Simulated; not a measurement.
# PO, revPBE0: a self-consistent calculation at fixed positions

Program: an electronic-structure code (development build), plane waves with its own PAW datasets. The cell is a known structure type with other elements put in, at an estimated volume. It was generated, and needn't be a real material.

## Input

Lengths are in Å, energies in eV and positions fractional. Keys for the starting density, mixing and convergence are left out.

```yaml
crystal:
  lattice:
    - [0.0, 2.343395, 2.343395]
    - [2.343395, 0.0, 2.343395]
    - [2.343395, 2.343395, 0.0]
  atoms:
    - { symbol: P, position: [0.0, 0.0, 0.0] }
    - { symbol: O, position: [0.25, 0.25, 0.25] }
kpoints:
  mp_grid: { grid: [4, 4, 4], shift: [0, 0, 0] }
magnetization:
  spin_polarized: false
scf:
  occupations: { method: fermi_dirac, width: 0.031 }
hamiltonian:
  pseudopotentials: { kind: paw }
  xc: revpbe0
basis:
  ecutwfc: 420
```

## Result

The hybrid ran on the mesh above. Its free energy and density were then corrected to a 7×7×7 mesh, by adding the change that a revPBE run showed between the two meshes.

- Free energy: -1321.9339 eV per cell, -660.9669 eV per atom (its zero depends on the PAW datasets)
- Valence electrons: 11
- k-points at the start of the run: 8
- Spin: not polarised

Electrons near each atom are the smooth valence density's integral over a sphere (radii in Å: P 1.39, O 0.95). The spheres may overlap, only waves up to 11 Å⁻¹ are summed, and the values aren't ionic charges.

| Atom | Electrons |
|---|---|
| P 1 | 4.43 |
| O 2 | 5.66 |

Long-wave Fourier components of the smooth valence density, as its integral over the cell times exp(-iG·r), in electrons:

| h k l | d, Å | Re | Im |
|---|---|---|---|
| 0 0 1 | 2.706 | 1.24 | -4.07 |
| 0 1 0 | 2.706 | 1.24 | -4.07 |
| 1 0 0 | 2.706 | 1.24 | -4.07 |
| 1 1 1 | 2.706 | 1.24 | 4.07 |
| 0 1 1 | 2.343 | -2.87 | 0.00 |
| 1 0 1 | 2.343 | -2.87 | 0.00 |
| 1 1 0 | 2.343 | -2.87 | 0.00 |
| 0 1 -1 | 1.657 | 2.18 | 0.00 |
| 1 0 -1 | 1.657 | 2.18 | 0.00 |
| 1 1 2 | 1.657 | 2.18 | 0.00 |
| 1 -1 0 | 1.657 | 2.18 | 0.00 |
| 1 2 1 | 1.657 | 2.18 | 0.00 |
| 2 1 1 | 1.657 | 2.18 | 0.00 |
| 0 1 2 | 1.413 | -0.18 | 1.53 |

This state isn't known to be the ground state.
